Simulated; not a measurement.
# Bi5Zr, r2SCAN: a self-consistent calculation at fixed positions

Program: an electronic-structure code (development build), plane waves with its own PAW datasets. The cell is a known structure type with other elements put in, then strained and with its atoms displaced. It was generated, and needn't be a real material.

## Input

Lengths are in Å, energies in eV and positions fractional. Keys for the starting density, mixing and convergence are left out.

```yaml
crystal:
  lattice:
    - [0.047031, 4.457255, 4.456139]
    - [4.465879, 0.048856, 4.454314]
    - [4.41218, 4.40173, 0.102555]
  atoms:
    - { symbol: Bi, position: [0.222947, 0.272138, 0.261221] }
    - { symbol: Bi, position: [0.656109, 0.611091, 0.582505] }
    - { symbol: Bi, position: [0.125597, 0.669668, 0.580303] }
    - { symbol: Bi, position: [0.63226, 0.676646, 0.094533] }
    - { symbol: Bi, position: [0.61781, 0.086996, 0.686271] }
    - { symbol: Zr, position: [0.997112, 0.032888, 0.958749] }
kpoints:
  mp_grid: { grid: [4, 4, 4], shift: [0.5, 0.5, 0.5] }
magnetization:
  spin_polarized: false
scf:
  occupations: { method: fermi_dirac }
  lower_state_search: "off"
hamiltonian:
  pseudopotentials: { kind: paw }
  xc: r2scan
basis:
  ecutwfc: 500
```

## Result

- Free energy: -66245.9278 eV per cell, -11040.9880 eV per atom (its zero depends on the PAW datasets)
- Energy extrapolated to zero smearing: -66245.8590 eV per cell
- Valence electrons: 87
- k-points at the start of the run: 32
- Spin: not polarised

Electrons near each atom are the smooth valence density's integral over a sphere (radii in Å: Bi 1.40, Zr 1.40). The spheres may overlap, only waves up to 11 Å⁻¹ are summed, and the values aren't ionic charges.

| Atom | Electrons |
|---|---|
| Bi 1 | 12.78 |
| Bi 2 | 12.91 |
| Bi 3 | 12.92 |
| Bi 4 | 13.08 |
| Bi 5 | 13.08 |
| Zr 6 | 9.71 |

Long-wave Fourier components of the smooth valence density, as its integral over the cell times exp(-iG·r), in electrons:

| h k l | d, Å | Re | Im |
|---|---|---|---|
| 1 1 1 | 5.166 | -10.7 | -0.46 |
| 1 0 0 | 5.093 | -3.81 | 6.53 |
| 0 1 0 | 5.090 | -2.67 | 8.62 |
| 0 0 1 | 5.008 | -7.37 | 6.23 |
| 0 1 1 | 4.415 | 4.33 | 3.17 |
| 1 0 1 | 4.404 | -10.3 | 1.32 |
| 1 1 0 | 4.402 | -7.84 | -1.94 |
| 1 2 1 | 3.154 | 13.2 | -11.8 |
| 2 1 1 | 3.151 | 14.1 | -0.29 |
| 1 -1 0 | 3.121 | 13.5 | 3.16 |
| 1 1 2 | 3.115 | 13.3 | -3.97 |
| 1 0 -1 | 3.082 | 12.6 | 4.44 |
| 0 1 -1 | 3.077 | 14.5 | -9.77 |
| 2 2 1 | 2.689 | 17.5 | -15.4 |

This state isn't known to be the ground state.
